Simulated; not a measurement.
# S3Nb, a composed functional: a self-consistent calculation at fixed positions

Program: an electronic-structure code (development build), plane waves with its own PAW datasets. The system is an isolated atom, molecule or cluster in a periodic box.

## Input

Lengths are in Å, energies in eV and positions fractional. Keys for the starting density, mixing and convergence are left out.

```yaml
crystal:
  lattice:
    - [12.533225, 0.0, 0.0]
    - [0.0, 13.826759, 0.0]
    - [0.0, 0.0, 13.364245]
  atoms:
    - { symbol: S, position: [0.422326195, 0.617183682, 0.58117608] }
    - { symbol: Nb, position: [0.577673805, 0.521412235, 0.566940158] }
    - { symbol: S, position: [0.482762148, 0.382816318, 0.603935057] }
    - { symbol: S, position: [0.565738402, 0.518411399, 0.396064943] }
kpoints:
  mp_grid: { grid: [1, 1, 1], shift: [0, 0, 0] }
magnetization:
  spin_polarized: false
scf:
  occupations: { method: fermi_dirac }
hamiltonian:
  pseudopotentials: { kind: paw }
  xc:
    exchange: pbe
    correlation: pbe
    exx: { coeff: 0.242, omega: 0.297 }
total_charge: -1
basis:
  ecutwfc: 420
```

## Result

- Free energy: -7263.9518 eV per cell, -1815.9880 eV per atom (its zero depends on the PAW datasets)
- Valence electrons: 32
- k-points at the start of the run: 1
- Spin: not polarised

Electrons near each atom are the smooth valence density's integral over a sphere (radii in Å: S 1.32, Nb 1.40). The spheres may overlap, only waves up to 11 Å⁻¹ are summed, and the values aren't ionic charges.

| Atom | Electrons |
|---|---|
| S 1 | 5.19 |
| Nb 2 | 11.32 |
| S 3 | 5.23 |
| S 4 | 5.25 |

Long-wave Fourier components of the smooth valence density, as its integral over the cell times exp(-iG·r), in electrons:

| h k l | d, Å | Re | Im |
|---|---|---|---|
| 0 1 0 | 13.827 | -27.3 | 2.32 |
| 0 0 1 | 13.364 | -26.2 | 7.90 |
| 1 0 0 | 12.533 | -27.8 | 4.52 |
| 0 1 1 | 9.609 | 22.7 | -8.15 |
| 0 1 -1 | 9.609 | 22.1 | 3.62 |
| 1 1 0 | 9.286 | 24.2 | -6.73 |
| 1 -1 0 | 9.286 | 23.1 | -3.57 |
| 1 0 1 | 9.142 | 23.8 | -11.0 |
| 1 0 -1 | 9.142 | 21.7 | 3.10 |
| 1 1 1 | 7.626 | -20.9 | 11.9 |
| 1 1 -1 | 7.626 | -18.8 | 0.29 |
| 1 -1 1 | 7.626 | -19.1 | 7.50 |
| 1 -1 -1 | 7.626 | -18.9 | -1.87 |
| 0 2 0 | 6.913 | 16.7 | -4.05 |

This state isn't known to be the ground state.
